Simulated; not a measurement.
# Sb4V2O10, PBEsol: a self-consistent calculation at fixed positions

Program: an electronic-structure code (development build), plane waves with its own PAW datasets. The cell is strained, with displaced atoms. It was generated, and needn't be a real material.

## Input

Lengths are in Å, energies in eV and positions fractional. Keys for the starting density, mixing and convergence are left out.

```yaml
crystal:
  lattice:
    - [0.008114, 4.753135, 0.015985]
    - [8.980689, -2.361338, -0.029149]
    - [0.506049, -0.017436, -5.452043]
  atoms:
    - { symbol: Sb, position: [0.901668, 0.32748, 0.851411] }
    - { symbol: Sb, position: [0.573871, 0.681287, 0.674875] }
    - { symbol: Sb, position: [0.130179, 0.691832, 0.156864] }
    - { symbol: Sb, position: [0.442821, 0.334068, 0.340334] }
    - { symbol: V, position: [0.372731, 0.00543, 0.780565] }
    - { symbol: V, position: [0.603048, 0.997686, 0.245148] }
    - { symbol: O, position: [0.023573, 0.010157, 0.774084] }
    - { symbol: O, position: [0.953478, 0.986572, 0.244135] }
    - { symbol: O, position: [0.560835, 0.145287, 0.980573] }
    - { symbol: O, position: [0.432861, 0.859119, 0.525857] }
    - { symbol: O, position: [0.442494, 0.860931, 0.019581] }
    - { symbol: O, position: [0.582628, 0.12589, 0.499452] }
    - { symbol: O, position: [0.619984, 0.407259, 0.633003] }
    - { symbol: O, position: [0.190348, 0.587386, 0.845232] }
    - { symbol: O, position: [0.361674, 0.581444, 0.34219] }
    - { symbol: O, position: [0.816733, 0.408407, 0.167316] }
kpoints:
  mp_grid: { grid: [4, 2, 4], shift: [0.5, 0.0, 0.5] }
magnetization:
  spin_polarized: false
scf:
  occupations: { method: gaussian, width: 0.0297 }
  lower_state_search: "off"
hamiltonian:
  pseudopotentials: { kind: paw }
  xc: pbesol
total_charge: -1
basis:
  ecutwfc: 420
```

## Result

- Free energy: -37001.5398 eV per cell, -2312.5962 eV per atom (its zero depends on the PAW datasets)
- Energy extrapolated to zero smearing: -37001.5374 eV per cell
- Valence electrons: 147
- k-points at the start of the run: 16
- Spin: not polarised

Electrons near each atom are the smooth valence density's integral over a sphere (radii in Å: Sb 1.40, V 1.40, O 0.95). The spheres may overlap, only waves up to 11 Å⁻¹ are summed, and the values aren't ionic charges.

| Atom | Electrons |
|---|---|
| Sb 1 | 13.24 |
| Sb 2 | 13.20 |
| Sb 3 | 13.49 |
| Sb 4 | 13.41 |
| V 5 | 13.96 |
| V 6 | 13.83 |
| O 7 | 5.63 |
| O 8 | 5.60 |
| O 9 | 5.79 |
| O 10 | 5.73 |
| O 11 | 5.85 |
| O 12 | 5.70 |
| O 13 | 5.77 |
| O 14 | 5.69 |
| O 15 | 5.71 |
| O 16 | 5.73 |

Long-wave Fourier components of the smooth valence density, as its integral over the cell times exp(-iG·r), in electrons:

| h k l | d, Å | Re | Im |
|---|---|---|---|
| 0 1 0 | 8.944 | 7.10 | 0.95 |
| 0 0 1 | 5.451 | 4.40 | 0.04 |
| 0 1 1 | 4.864 | 4.08 | 1.35 |
| 1 0 0 | 4.598 | -31.2 | -0.95 |
| 1 -1 0 | 4.589 | -32.9 | 1.30 |
| 0 2 0 | 4.472 | 9.28 | 3.18 |
| 0 1 -1 | 4.470 | 2.74 | -0.07 |
| 1 1 0 | 3.724 | 7.67 | -0.15 |
| 1 -2 0 | 3.709 | 8.45 | -0.69 |
| 0 2 1 | 3.630 | 4.83 | -1.81 |
| 1 -1 -1 | 3.565 | -22.6 | -1.96 |
| 1 0 1 | 3.546 | 21.2 | -1.86 |
| 1 0 -1 | 3.484 | 23.8 | -3.67 |
| 1 -1 1 | 3.458 | -23.4 | 1.79 |

This state isn't known to be the ground state.
